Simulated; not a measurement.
# Mo2Cd2O8C, PBE: a self-consistent calculation at fixed positions

Program: an electronic-structure code (development build), plane waves with its own PAW datasets. The cell is a crystal's, with a point defect. It was generated, and needn't be a real material.

## Input

Lengths are in Å, energies in eV and positions fractional. Keys for the starting density, mixing and convergence are left out.

```yaml
crystal:
  lattice:
    - [-0.067118, 5.205209, -0.133955]
    - [5.325937, -0.067118, -0.051067]
    - [2.684854, 2.714484, -5.802848]
  atoms:
    - { symbol: Mo, position: [0.375746, 0.126062, 0.744907] }
    - { symbol: Mo, position: [0.61673, 0.878324, 0.249415] }
    - { symbol: Cd, position: [0.873123, 0.604396, 0.741458] }
    - { symbol: Cd, position: [0.132493, 0.376214, 0.252777] }
    - { symbol: O, position: [0.118543, 0.248825, 0.927721] }
    - { symbol: O, position: [0.766907, 0.955048, 0.421936] }
    - { symbol: O, position: [0.442062, 0.795505, 0.927967] }
    - { symbol: O, position: [0.296291, 0.64151, 0.415878] }
    - { symbol: O, position: [0.869621, 0.729374, 0.084402] }
    - { symbol: O, position: [0.226316, 0.055462, 0.572753] }
    - { symbol: O, position: [0.540414, 0.189123, 0.085958] }
    - { symbol: O, position: [0.691666, 0.362852, 0.587437] }
    - { symbol: C, position: [0.588521, 0.434863, 0.253011] }
kpoints:
  mp_grid: { grid: [4, 4, 3], shift: [0.0, 0.5, 0.0] }
magnetization:
  spin_polarized: false
scf:
  occupations: { method: fermi_dirac }
  lower_state_search: "off"
hamiltonian:
  pseudopotentials: { kind: paw }
  xc: pbe
basis:
  ecutwfc: 420
```

## Result

- Free energy: -31203.1210 eV per cell, -2400.2401 eV per atom (its zero depends on the PAW datasets)
- Energy extrapolated to zero smearing: -31203.0398 eV per cell
- Valence electrons: 120
- k-points at the start of the run: 24
- Spin: not polarised

Electrons near each atom are the smooth valence density's integral over a sphere (radii in Å: Mo 1.40, Cd 1.40, O 0.95, C 1.06). The spheres may overlap, only waves up to 11 Å⁻¹ are summed, and the values aren't ionic charges.

| Atom | Electrons |
|---|---|
| Mo 1 | 14.36 |
| Mo 2 | 14.52 |
| Cd 3 | 18.48 |
| Cd 4 | 18.56 |
| O 5 | 5.73 |
| O 6 | 5.67 |
| O 7 | 5.66 |
| O 8 | 5.81 |
| O 9 | 5.74 |
| O 10 | 5.70 |
| O 11 | 5.74 |
| O 12 | 5.84 |
| C 13 | 3.35 |

Long-wave Fourier components of the smooth valence density, as its integral over the cell times exp(-iG·r), in electrons:

| h k l | d, Å | Re | Im |
|---|---|---|---|
| 0 0 1 | 5.704 | -1.53 | -4.22 |
| 0 1 1 | 4.862 | -2.35 | 1.32 |
| 1 0 1 | 4.825 | -4.51 | 3.13 |
| 0 1 0 | 4.787 | -6.70 | -3.17 |
| 1 0 0 | 4.641 | 0.24 | 0.42 |
| 1 -1 0 | 3.769 | -0.60 | -2.30 |
| 1 1 1 | 3.672 | 4.62 | -2.51 |
| 1 -1 1 | 3.179 | 43.8 | -1.40 |
| 1 1 2 | 3.161 | 42.4 | 3.18 |
| 1 0 2 | 3.147 | 1.48 | -1.49 |
| 0 1 2 | 3.124 | 8.17 | 3.17 |
| 1 -1 -1 | 3.112 | -41.0 | 3.55 |
| 0 1 -1 | 3.065 | 3.08 | -0.34 |
| 1 1 0 | 3.019 | -39.8 | -2.10 |

This state isn't known to be the ground state.
